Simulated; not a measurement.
# KCdO6N3, a composed functional: a self-consistent calculation at fixed positions

Program: an electronic-structure code (development build), plane waves with its own PAW datasets. The cell is a crystal's, with a point defect. It was generated, and needn't be a real material.

## Input

Lengths are in Å, energies in eV and positions fractional. Keys for the starting density, mixing and convergence are left out.

```yaml
crystal:
  lattice:
    - [3.780665, 2.153865, 3.053213]
    - [-3.764402, 2.220133, 2.985223]
    - [0.065522, -4.196262, 2.891258]
  atoms:
    - { symbol: K, position: [0.63865, 0.64272, 0.65252] }
    - { symbol: Cd, position: [0.111109, 0.111174, 0.108153] }
    - { symbol: O, position: [0.923419, 0.158811, 0.684453] }
    - { symbol: O, position: [0.692937, 0.926553, 0.162769] }
    - { symbol: O, position: [0.16576, 0.687169, 0.914822] }
    - { symbol: O, position: [0.118385, 0.188057, 0.55901] }
    - { symbol: "N", position: [0.555591, 0.131643, 0.172987] }
    - { symbol: "N", position: [0.167849, 0.55735, 0.136] }
    - { symbol: "N", position: [0.312046, 0.164054, 0.704702] }
    - { symbol: O, position: [0.692697, 0.317244, 0.163046] }
    - { symbol: O, position: [0.168421, 0.686905, 0.305597] }
kpoints:
  mp_grid: { grid: [4, 4, 4], shift: [0.0, 0.0, 0.0] }
magnetization:
  spin_polarized: false
scf:
  occupations: { method: fermi_dirac }
  lower_state_search: "off"
hamiltonian:
  pseudopotentials: { kind: paw }
  xc: { exchange: r2scan, correlation: pbe }
total_charge: 2
basis:
  ecutwfc: 500
```

## Result

- Free energy: -14370.2698 eV per cell, -1306.3882 eV per atom (its zero depends on the PAW datasets)
- Energy extrapolated to zero smearing: -14370.1678 eV per cell
- Valence electrons: 78
- k-points at the start of the run: 36
- Spin: not polarised

Electrons near each atom are the smooth valence density's integral over a sphere (radii in Å: K 1.40, Cd 1.40, O 0.95, N 1.02). The spheres may overlap, only waves up to 11 Å⁻¹ are summed, and the values aren't ionic charges.

| Atom | Electrons |
|---|---|
| K 1 | 7.77 |
| Cd 2 | 18.52 |
| O 3 | 5.98 |
| O 4 | 5.77 |
| O 5 | 5.74 |
| O 6 | 6.32 |
| N 7 | 5.85 |
| N 8 | 6.39 |
| N 9 | 5.00 |
| O 10 | 5.95 |
| O 11 | 6.29 |

Long-wave Fourier components of the smooth valence density, as its integral over the cell times exp(-iG·r), in electrons:

| h k l | d, Å | Re | Im |
|---|---|---|---|
| 1 0 0 | 5.315 | 15.1 | -11.9 |
| 0 1 0 | 5.289 | 13.1 | -12.5 |
| 0 0 1 | 5.093 | 14.0 | -12.1 |
| 1 -1 0 | 3.772 | 9.58 | 4.84 |
| 0 1 -1 | 3.734 | 10.3 | 3.36 |
| 1 1 0 | 3.727 | 5.55 | -10.5 |
| 1 0 1 | 3.679 | 3.06 | -9.16 |
| 1 0 -1 | 3.676 | 8.64 | -3.17 |
| 0 1 1 | 3.607 | 3.95 | -9.25 |
| 1 -1 1 | 3.068 | -3.98 | 5.61 |
| 1 1 -1 | 3.042 | -3.78 | 6.51 |
| 1 -1 -1 | 2.995 | -1.75 | -8.94 |
| 1 1 1 | 2.974 | 11.8 | 0.51 |
| 2 0 0 | 2.658 | -7.44 | -31.1 |

This state isn't known to be the ground state.
